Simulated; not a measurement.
# PLiS4Zn, PBE: a self-consistent calculation at fixed positions

Program: an electronic-structure code (development build), plane waves with its own PAW datasets. The cell matches entry 1531663 of the Crystallography Open Database, at 1.027 times its volume per atom.

## Input

Lengths are in Å, energies in eV and positions fractional. Keys for the starting density, mixing and convergence are left out.

```yaml
crystal:
  lattice:
    - [0.0, 5.788814, 0.0]
    - [5.788814, 0.0, 0.0]
    - [2.894407, 2.894407, -4.49647]
  atoms:
    - { symbol: P, position: [0.75, 0.25, 0.5] }
    - { symbol: Li, position: [0.5, 0.5, 0.0] }
    - { symbol: S, position: [0.412, 0.9223, 0.7304] }
    - { symbol: S, position: [0.0777, 0.1424, 0.2696] }
    - { symbol: S, position: [0.8576, 0.3473, 0.7304] }
    - { symbol: S, position: [0.6527, 0.588, 0.2696] }
    - { symbol: Zn, position: [0.0, 0.0, 0.0] }
kpoints:
  mp_grid: { grid: [4, 4, 4], shift: [0.0, 0.0, 0.0] }
magnetization:
  spin_polarized: false
scf:
  occupations: { method: fermi_dirac }
  lower_state_search: "off"
hamiltonian:
  pseudopotentials: { kind: paw }
  xc: pbe
basis:
  ecutwfc: 420
```

## Result

- Free energy: -7892.3385 eV per cell, -1127.4769 eV per atom (its zero depends on the PAW datasets)
- Energy extrapolated to zero smearing: -7892.3385 eV per cell
- Valence electrons: 44
- k-points at the start of the run: 14
- Spin: not polarised

Electrons near each atom are the smooth valence density's integral over a sphere (radii in Å: P 1.39, Li 1.40, S 1.32, Zn 1.40). The spheres may overlap, only waves up to 11 Å⁻¹ are summed, and the values aren't ionic charges.

| Atom | Electrons |
|---|---|
| P 1 | 5.49 |
| Li 2 | 2.85 |
| S 3 | 5.47 |
| S 4 | 5.47 |
| S 5 | 5.47 |
| S 6 | 5.47 |
| Zn 7 | 11.38 |

Long-wave Fourier components of the smooth valence density, as its integral over the cell times exp(-iG·r), in electrons:

| h k l | d, Å | Re | Im |
|---|---|---|---|
| 0 1 0 | 4.867 | 8.20 | -5.83 |
| 0 1 1 | 4.867 | 8.20 | 5.83 |
| 1 0 0 | 4.867 | 8.20 | 5.83 |
| 1 0 1 | 4.867 | 8.20 | -5.83 |
| 0 0 1 | 4.497 | 7.06 | 0.00 |
| 1 1 1 | 4.093 | 8.49 | 0.00 |
| 1 -1 0 | 4.093 | 8.49 | 0.00 |
| 1 1 0 | 3.027 | 12.0 | -10.1 |
| 1 1 2 | 3.027 | 12.0 | 10.1 |
| 1 -1 1 | 3.027 | 12.0 | -10.1 |
| 1 -1 -1 | 3.027 | 12.0 | 10.1 |
| 0 2 1 | 2.894 | 2.55 | 0.00 |
| 2 0 1 | 2.894 | 2.55 | 0.00 |
| 0 1 2 | 2.662 | 5.86 | -0.07 |

This state isn't known to be the ground state.
